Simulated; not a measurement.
# CuN2Be2, ωPBEh: a self-consistent calculation at fixed positions

Program: an electronic-structure code (development build), plane waves with its own PAW datasets. The cell is a known structure type with other elements put in, at an estimated volume. It was generated, and needn't be a real material.

## Input

Lengths are in Å, energies in eV and positions fractional. Keys for the starting density, mixing and convergence are left out.

```yaml
crystal:
  lattice:
    - [1.438504, 2.491557, 0.0]
    - [-1.438504, 2.491557, 0.0]
    - [0.0, 0.0, 4.953208]
  atoms:
    - { symbol: Cu, position: [0.0, 0.0, 0.0] }
    - { symbol: "N", position: [0.33333, 0.33334, 0.2759] }
    - { symbol: "N", position: [0.66667, 0.66666, 0.7241] }
    - { symbol: Be, position: [0.33333, 0.33334, 0.622] }
    - { symbol: Be, position: [0.66667, 0.66666, 0.378] }
kpoints:
  mp_grid: { grid: [5, 5, 2], shift: [0, 0, 0] }
magnetization:
  spin_polarized: false
scf:
  occupations: { method: fermi_dirac }
hamiltonian:
  pseudopotentials: { kind: paw }
  xc: wpbeh
basis:
  ecutwfc: 420
```

## Result

The hybrid ran on the mesh above. Its free energy and density were then corrected to a 7×7×4 mesh, by adding the change that a PBE run showed between the two meshes.

- Free energy: -7579.3510 eV per cell, -1515.8702 eV per atom (its zero depends on the PAW datasets)
- Valence electrons: 33
- k-points at the start of the run: 10
- Spin: not polarised

Electrons near each atom are the smooth valence density's integral over a sphere (radii in Å: Cu 1.40, N 1.02, Be 1.31). The spheres may overlap, only waves up to 11 Å⁻¹ are summed, and the values aren't ionic charges.

| Atom | Electrons |
|---|---|
| Cu 1 | 18.92 |
| N 2 | 5.17 |
| N 3 | 5.17 |
| Be 4 | 4.02 |
| Be 5 | 4.02 |

Long-wave Fourier components of the smooth valence density, as its integral over the cell times exp(-iG·r), in electrons:

| h k l | d, Å | Re | Im |
|---|---|---|---|
| 0 0 1 | 4.953 | 13.7 | 0.00 |
| 1 0 0 | 2.492 | 10.0 | 0.00 |
| 0 1 0 | 2.492 | 10.0 | 0.00 |
| 1 1 0 | 2.492 | 10.0 | 0.00 |
| 0 0 2 | 2.477 | 7.73 | 0.00 |
| 1 0 1 | 2.226 | 8.94 | 0.00 |
| 1 0 -1 | 2.226 | 17.0 | 0.00 |
| 0 1 1 | 2.226 | 8.94 | 0.00 |
| 0 1 -1 | 2.226 | 17.0 | 0.00 |
| 1 1 1 | 2.226 | 17.0 | 0.00 |
| 1 1 -1 | 2.226 | 8.94 | 0.00 |
| 1 0 2 | 1.756 | 12.7 | 0.00 |
| 1 0 -2 | 1.756 | 10.8 | 0.00 |
| 0 1 2 | 1.756 | 12.7 | 0.00 |

This state isn't known to be the ground state.
